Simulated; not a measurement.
# Cs3CrF6, PBE with on-site exact exchange: a self-consistent calculation at fixed positions

Program: an electronic-structure code (development build), plane waves with its own PAW datasets. The cell is a known structure type with other elements put in, at an estimated volume. It was generated, and needn't be a real material.

## Input

Lengths are in Å, energies in eV and positions fractional. Keys for the starting density, mixing and convergence are left out.

```yaml
crystal:
  lattice:
    - [0.0, 4.6392752, 4.6392752]
    - [4.6392752, 0.0, 4.6392752]
    - [4.6392752, 4.6392752, 0.0]
  atoms:
    - { symbol: Cs, position: [0.75, 0.75, 0.75] }
    - { symbol: Cs, position: [0.25, 0.25, 0.25] }
    - { symbol: Cs, position: [0.0, 0.0, 0.0] }
    - { symbol: Cr, position: [0.5, 0.5, 0.5] }
    - { symbol: F, position: [0.2965, 0.7035, 0.7035] }
    - { symbol: F, position: [0.7035, 0.2965, 0.7035] }
    - { symbol: F, position: [0.7035, 0.2965, 0.2965] }
    - { symbol: F, position: [0.2965, 0.7035, 0.2965] }
    - { symbol: F, position: [0.7035, 0.7035, 0.2965] }
    - { symbol: F, position: [0.2965, 0.2965, 0.7035] }
kpoints:
  mp_grid: { grid: [4, 4, 4], shift: [0.0, 0.0, 0.0] }
magnetization:
  spin_polarized: true
scf:
  occupations: { method: fermi_dirac }
hamiltonian:
  pseudopotentials: { kind: paw }
  xc: pbe
  hubbard:
    projectors: all-electron-ortho-atomic
    sites: [{ species: Cr, l: d, exx: { coeff: 0.2 } }]
basis:
  ecutwfc: 420
```

## Result

- Free energy: -25247.6455 eV per cell, -2524.7645 eV per atom (its zero depends on the PAW datasets)
- Energy extrapolated to zero smearing: -25247.6455 eV per cell
- Valence electrons: 83
- k-points at the start of the run: 8
- Spin: collinear
- Total spin moment of the cell: about 3.0 μB

Electrons near each atom are the smooth valence density's integral over a sphere (radii in Å: Cs 1.40, Cr 1.40, F 0.96). The spheres may overlap, only waves up to 11 Å⁻¹ are summed, and the values aren't ionic charges. The spin moments are the program's own, from other spheres that don't overlap.

| Atom | Electrons | Spin moment, μB |
|---|---|---|
| Cs 1 | 6.69 | 0.00 |
| Cs 2 | 6.69 | 0.00 |
| Cs 3 | 6.76 | 0.00 |
| Cr 4 | 14.55 | 2.36 |
| F 5 | 6.74 | 0.01 |
| F 6 | 6.74 | 0.01 |
| F 7 | 6.74 | 0.01 |
| F 8 | 6.74 | 0.01 |
| F 9 | 6.74 | 0.01 |
| F 10 | 6.74 | 0.01 |

Eigenvalues of the Hubbard occupation matrices (spin up; spin down):

- Cr 4 3d: 0.24 0.24 0.97 0.97 0.97; 0.09 0.09 0.09 0.20 0.20

Long-wave Fourier components of the smooth valence density, as the integral over the cell of the density times exp(-iG·r), in electrons:

| h k l | d, Å | Re | Im |
|---|---|---|---|
| 0 0 1 | 5.357 | -17.1 | 0.00 |
| 0 1 0 | 5.357 | -17.1 | 0.00 |
| 1 0 0 | 5.357 | -17.1 | 0.00 |
| 1 1 1 | 5.357 | -17.1 | 0.00 |
| 0 1 1 | 4.639 | 21.0 | 0.00 |
| 1 0 1 | 4.639 | 21.0 | 0.00 |
| 1 1 0 | 4.639 | 21.0 | 0.00 |
| 0 1 -1 | 3.280 | 12.6 | 0.00 |
| 1 0 -1 | 3.280 | 12.6 | 0.00 |
| 1 1 2 | 3.280 | 12.6 | 0.00 |
| 1 2 1 | 3.280 | 12.6 | 0.00 |
| 1 -1 0 | 3.280 | 12.6 | 0.00 |
| 2 1 1 | 3.280 | 12.6 | 0.00 |
| 1 1 -1 | 2.798 | -4.13 | 0.00 |

This state isn't known to be the ground state.
